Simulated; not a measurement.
# Si2B2Pr2, PBE: a self-consistent calculation at fixed positions

Program: an electronic-structure code (development build), plane waves with its own PAW datasets. The cell is a known structure type with other elements put in, at an estimated volume. It was generated, and needn't be a real material.

## Input

Lengths are in Å, energies in eV and positions fractional. Keys for the starting density, mixing and convergence are left out.

```yaml
crystal:
  lattice:
    - [4.03521751, 0.0, 0.0]
    - [-2.01760925, 3.49460129, 0.0]
    - [0.0, 0.0, 7.55814836]
  atoms:
    - { symbol: Si, position: [0.3333, 0.6667, 0.75] }
    - { symbol: Si, position: [0.6666, 0.3333, 0.25] }
    - { symbol: B, position: [0.3333, 0.6667, 0.25] }
    - { symbol: B, position: [0.6666, 0.3333, 0.75] }
    - { symbol: Pr, position: [0.0, 0.0, 0.0], spin: 2, spin_axis: [-0.88625, -0.46055, 0.04954] }
    - { symbol: Pr, position: [0.0, 0.0, 0.5], spin: 2, spin_axis: [-0.17369, 0.3448, -0.92247] }
kpoints:
  mp_grid: { grid: [5, 5, 3], shift: [0.0, 0.0, 0.5] }
magnetization:
  noncollinear: true
  spin_orbit: false
scf:
  occupations: { method: fermi_dirac }
hamiltonian:
  pseudopotentials: { kind: paw }
  xc: pbe
basis:
  ecutwfc: 420
```

## Result

- Free energy: -15454.2460 eV per cell, -2575.7077 eV per atom (its zero depends on the PAW datasets)
- Energy extrapolated to zero smearing: -15454.0376 eV per cell
- Valence electrons: 40
- k-points at the start of the run: 18
- Spin: spinor wavefunctions
- Total spin moment of the cell: about (-3.2, -0.3, -2.7) μB

Electrons near each atom are the smooth valence density's integral over a sphere (radii in Å: Si 1.40, B 1.15, Pr 1.40). The spheres may overlap, only waves up to 11 Å⁻¹ are summed, and the values aren't ionic charges. The spin moments are the program's own, under a smooth weight round each atom that overlaps its neighbours', so an atom can show some of a neighbour's spin and they needn't add up to the total.

| Atom | Electrons | Spin moment (x, y, z), μB |
|---|---|---|
| Si 1 | 3.41 | -0.02, 0.00, -0.02 |
| Si 2 | 3.41 | -0.02, 0.00, -0.02 |
| B 3 | 2.49 | -0.01, 0.00, -0.01 |
| B 4 | 2.49 | -0.01, 0.00, -0.01 |
| Pr 5 | 10.50 | -1.38, -0.15, -1.14 |
| Pr 6 | 10.50 | -1.38, -0.15, -1.14 |

Long-wave Fourier components of the smooth valence density, as its integral over the cell times exp(-iG·r), in electrons:

| h k l | d, Å | Re | Im |
|---|---|---|---|
| 0 0 2 | 3.779 | 7.78 | 0.00 |
| 0 1 0 | 3.495 | 10.3 | 0.00 |
| 1 0 0 | 3.495 | 10.3 | 0.00 |
| 1 -1 0 | 3.495 | 10.3 | 0.00 |
| 0 1 1 | 3.172 | 0.41 | 0.00 |
| 0 1 -1 | 3.172 | -0.41 | 0.00 |
| 1 0 1 | 3.172 | -0.41 | 0.00 |
| 1 0 -1 | 3.172 | 0.41 | 0.00 |
| 1 -1 1 | 3.172 | 0.41 | 0.00 |
| 1 -1 -1 | 3.172 | -0.41 | 0.00 |
| 0 1 2 | 2.566 | 10.1 | 0.00 |
| 0 1 -2 | 2.566 | 10.1 | 0.00 |
| 1 0 2 | 2.566 | 10.1 | 0.00 |
| 1 0 -2 | 2.566 | 10.1 | 0.00 |

A later search on this cell and these settings reached a state 6.4 meV per atom lower, so the state above isn't the ground state. An open f shell has many self-consistent states, and a run often ends in a higher one.
